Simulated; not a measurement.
# Se5Sn2Cu4Te, BLYP: a self-consistent calculation at fixed positions

Program: an electronic-structure code (development build), plane waves with its own PAW datasets. The cell is a crystal's, with a point defect. It was generated, and needn't be a real material.

## Input

Lengths are in Å, energies in eV and positions fractional. Keys for the starting density, mixing and convergence are left out.

```yaml
crystal:
  lattice:
    - [3.378605, 6.045183, 0.036589]
    - [3.449275, -6.086046, -0.063102]
    - [2.262306, -0.067659, -6.588098]
  atoms:
    - { symbol: Se, position: [0.741779, 0.242954, 0.013418] }
    - { symbol: Se, position: [0.258361, 0.780962, 0.507922] }
    - { symbol: Sn, position: [0.455379, 0.270837, 0.902769] }
    - { symbol: Sn, position: [0.275404, 0.444075, 0.381119] }
    - { symbol: Se, position: [0.040681, 0.902511, 0.024866] }
    - { symbol: Se, position: [0.903902, 0.044569, 0.510976] }
    - { symbol: Cu, position: [0.79097, 0.950637, 0.884283] }
    - { symbol: Cu, position: [0.949645, 0.798396, 0.395398] }
    - { symbol: Cu, position: [0.610818, 0.095474, 0.390582] }
    - { symbol: Cu, position: [0.128231, 0.621427, 0.894763] }
    - { symbol: Te, position: [0.425837, 0.594053, 0.005928] }
    - { symbol: Se, position: [0.588504, 0.415704, 0.496471] }
kpoints:
  mp_grid: { grid: [3, 3, 3], shift: [0.0, 0.0, 0.0] }
magnetization:
  spin_polarized: false
scf:
  occupations: { method: tetrahedron }
  lower_state_search: "off"
hamiltonian:
  pseudopotentials: { kind: paw }
  xc: blyp
basis:
  ecutwfc: 420
```

## Result

- Free energy: -73016.0526 eV per cell, -6084.6710 eV per atom (its zero depends on the PAW datasets)
- Valence electrons: 200
- k-points at the start of the run: 14
- Spin: not polarised

Electrons near each atom are the smooth valence density's integral over a sphere (radii in Å: Se 1.40, Sn 1.40, Cu 1.40, Te 1.40). The spheres may overlap, only waves up to 11 Å⁻¹ are summed, and the values aren't ionic charges.

| Atom | Electrons |
|---|---|
| Se 1 | 15.28 |
| Se 2 | 15.24 |
| Sn 3 | 12.49 |
| Sn 4 | 12.48 |
| Se 5 | 15.22 |
| Se 6 | 15.33 |
| Cu 7 | 18.86 |
| Cu 8 | 18.84 |
| Cu 9 | 18.75 |
| Cu 10 | 18.57 |
| Te 11 | 14.53 |
| Se 12 | 15.16 |

Long-wave Fourier components of the smooth valence density, as its integral over the cell times exp(-iG·r), in electrons:

| h k l | d, Å | Re | Im |
|---|---|---|---|
| 0 0 1 | 6.579 | -0.23 | -3.29 |
| 1 -1 0 | 6.065 | -1.76 | -0.31 |
| 0 1 0 | 5.708 | 16.5 | 13.1 |
| 1 0 0 | 5.681 | 6.73 | 12.2 |
| 0 1 1 | 5.136 | -12.5 | -2.63 |
| 1 0 1 | 5.062 | 6.30 | 1.71 |
| 1 -1 -1 | 4.496 | 5.54 | 11.2 |
| 1 -1 1 | 4.423 | -9.17 | 8.43 |
| 1 0 -1 | 3.802 | 2.92 | -4.79 |
| 0 1 -1 | 3.788 | -5.02 | 3.30 |
| 1 -2 0 | 3.435 | 4.33 | -1.16 |
| 2 -1 0 | 3.417 | 9.98 | 6.48 |
| 1 1 1 | 3.365 | 2.08 | 4.71 |
| 1 -2 -1 | 3.312 | 81.9 | -65.5 |

This state isn't known to be the ground state.
